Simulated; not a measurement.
# LaSi2I2, a composed functional: a self-consistent calculation at fixed positions

Program: an electronic-structure code (development build), plane waves with its own PAW datasets. The cell is a known structure type with other elements put in, then strained and with its atoms displaced. It was generated, and needn't be a real material.

## Input

Lengths are in Å, energies in eV and positions fractional. Keys for the starting density, mixing and convergence are left out.

```yaml
crystal:
  lattice:
    - [-0.073365, 5.055863, 0.007026]
    - [5.027475, -0.073365, 0.002634]
    - [2.473964, 2.483004, -5.985931]
  atoms:
    - { symbol: La, position: [0.978816, 0.038116, 0.010503] }
    - { symbol: Si, position: [0.386177, 0.390607, 0.224849] }
    - { symbol: Si, position: [0.623145, 0.597879, 0.745986] }
    - { symbol: I, position: [0.797012, 0.256184, 0.497109] }
    - { symbol: I, position: [0.263551, 0.71715, 0.513864] }
kpoints:
  mp_grid: { grid: [2, 2, 2], shift: [0, 0, 0] }
magnetization:
  spin_polarized: false
scf:
  occupations: { method: fermi_dirac }
hamiltonian:
  pseudopotentials: { kind: paw }
  xc: { exchange: pbesol, correlation: pbesol, exx: { coeff: 0.076 } }
basis:
  ecutwfc: 420
```

## Result

The hybrid ran on the mesh above. Its free energy and density were then corrected to a 4×4×3 mesh, by adding the change that a PBEsol run showed between the two meshes.

- Free energy: -22294.4166 eV per cell, -4458.8833 eV per atom (its zero depends on the PAW datasets)
- Valence electrons: 53
- k-points at the start of the run: 8
- Spin: not polarised

Electrons near each atom are the smooth valence density's integral over a sphere (radii in Å: La 1.40, Si 1.40, I 1.40). The spheres may overlap, only waves up to 11 Å⁻¹ are summed, and the values aren't ionic charges.

| Atom | Electrons |
|---|---|
| La 1 | 8.01 |
| Si 2 | 2.87 |
| Si 3 | 2.92 |
| I 4 | 15.10 |
| I 5 | 15.09 |

Long-wave Fourier components of the smooth valence density, as its integral over the cell times exp(-iG·r), in electrons:

| h k l | d, Å | Re | Im |
|---|---|---|---|
| 0 0 1 | 5.991 | -20.7 | 0.49 |
| 1 0 0 | 4.662 | 5.90 | 0.45 |
| 1 0 1 | 4.652 | 1.89 | 0.56 |
| 0 1 0 | 4.636 | -0.48 | -2.03 |
| 0 1 1 | 4.633 | 5.12 | -2.32 |
| 1 -1 0 | 3.617 | -14.5 | 7.96 |
| 1 1 1 | 3.513 | -14.5 | 2.60 |
| 1 0 -1 | 3.138 | 2.25 | 1.08 |
| 1 0 2 | 3.129 | 5.54 | 0.15 |
| 0 1 -1 | 3.128 | 8.91 | -0.39 |
| 0 1 2 | 3.125 | 5.09 | -1.19 |
| 1 -1 -1 | 3.098 | 23.8 | -3.15 |
| 1 -1 1 | 3.095 | 23.9 | -5.00 |
| 1 1 0 | 3.034 | 24.0 | -2.52 |

This state isn't known to be the ground state.
